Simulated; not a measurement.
# Pt4Si4Nd2, r2SCAN: a self-consistent calculation at fixed positions

Program: an electronic-structure code (development build), plane waves with its own PAW datasets. The cell matches entry 1538221 of the Crystallography Open Database, at 1.039 times its volume per atom.

## Input

Lengths are in Å, energies in eV and positions fractional. Keys for the starting density, mixing and convergence are left out.

```yaml
crystal:
  lattice:
    - [0.0, 4.28722693, 0.0]
    - [2.14361347, -2.14361347, 4.95299793]
    - [-4.28722693, 0.0, 9.90599586]
  atoms:
    - { symbol: Pt, position: [0.125, 0.25, 0.625] }
    - { symbol: Pt, position: [0.625, 0.25, 0.125] }
    - { symbol: Pt, position: [0.375, 0.75, 0.875] }
    - { symbol: Pt, position: [0.875, 0.75, 0.375] }
    - { symbol: Si, position: [0.1875, 0.375, 0.1875] }
    - { symbol: Si, position: [0.6875, 0.375, 0.6875] }
    - { symbol: Si, position: [0.3125, 0.625, 0.3125] }
    - { symbol: Si, position: [0.8125, 0.625, 0.8125] }
    - { symbol: Nd, position: [0.0, 0.0, 0.0], spin: 3.0 }
    - { symbol: Nd, position: [0.5, 0.0, 0.5], spin: 3.0 }
kpoints:
  mp_grid: { grid: [5, 5, 3], shift: [0.0, 0.5, 0.0] }
magnetization:
  spin_polarized: true
scf:
  occupations: { method: fermi_dirac, width: 0.0112 }
hamiltonian:
  pseudopotentials: { kind: paw }
  xc: r2scan
basis:
  ecutwfc: 500
```

## Result

- Free energy: -67404.7206 eV per cell, -6740.4721 eV per atom (its zero depends on the PAW datasets)
- Energy extrapolated to zero smearing: -67404.7186 eV per cell
- Valence electrons: 116
- k-points at the start of the run: 38 (the crystal's symmetry wasn't imposed)
- Spin: collinear
- Total spin moment of the cell: about 6.8 μB

Electrons near each atom are the smooth valence density's integral over a sphere (radii in Å: Pt 1.40, Si 1.40, Nd 1.40). The spheres may overlap, only waves up to 11 Å⁻¹ are summed, and the values aren't ionic charges. The spin moments are the program's own, from other spheres that don't overlap.

| Atom | Electrons | Spin moment, μB |
|---|---|---|
| Pt 1 | 17.22 | 0.00 |
| Pt 2 | 17.22 | 0.00 |
| Pt 3 | 17.22 | 0.00 |
| Pt 4 | 17.22 | 0.00 |
| Si 5 | 3.69 | 0.00 |
| Si 6 | 3.69 | 0.00 |
| Si 7 | 3.69 | 0.00 |
| Si 8 | 3.69 | 0.00 |
| Nd 9 | 11.49 | 3.26 |
| Nd 10 | 11.49 | 3.26 |

Long-wave Fourier components of the smooth valence density, as the integral over the cell of the density times exp(-iG·r), in electrons:

| h k l | d, Å | Re | Im |
|---|---|---|---|
| 0 1 2 | 4.953 | -38.8 | 0.00 |
| 0 1 0 | 3.934 | 11.9 | 0.00 |
| 0 0 2 | 3.934 | 11.9 | 0.00 |
| 1 -1 -1 | 3.934 | 11.9 | 0.00 |
| 1 0 1 | 3.934 | 11.9 | 0.00 |
| 1 -1 1 | 3.031 | -26.5 | 0.00 |
| 1 0 -1 | 3.031 | -26.6 | 0.00 |
| 0 2 2 | 2.616 | 12.6 | 0.00 |
| 1 -2 -3 | 2.616 | 12.6 | 0.00 |
| 0 1 4 | 2.616 | 12.6 | 0.00 |
| 1 1 3 | 2.616 | 12.6 | 0.00 |
| 1 -2 -1 | 2.586 | 47.8 | 0.00 |
| 1 0 3 | 2.586 | 47.8 | 0.00 |
| 1 -1 -3 | 2.586 | 47.8 | 0.00 |

This state isn't known to be the ground state. An open f shell has many self-consistent states, and a run often ends in a higher one.
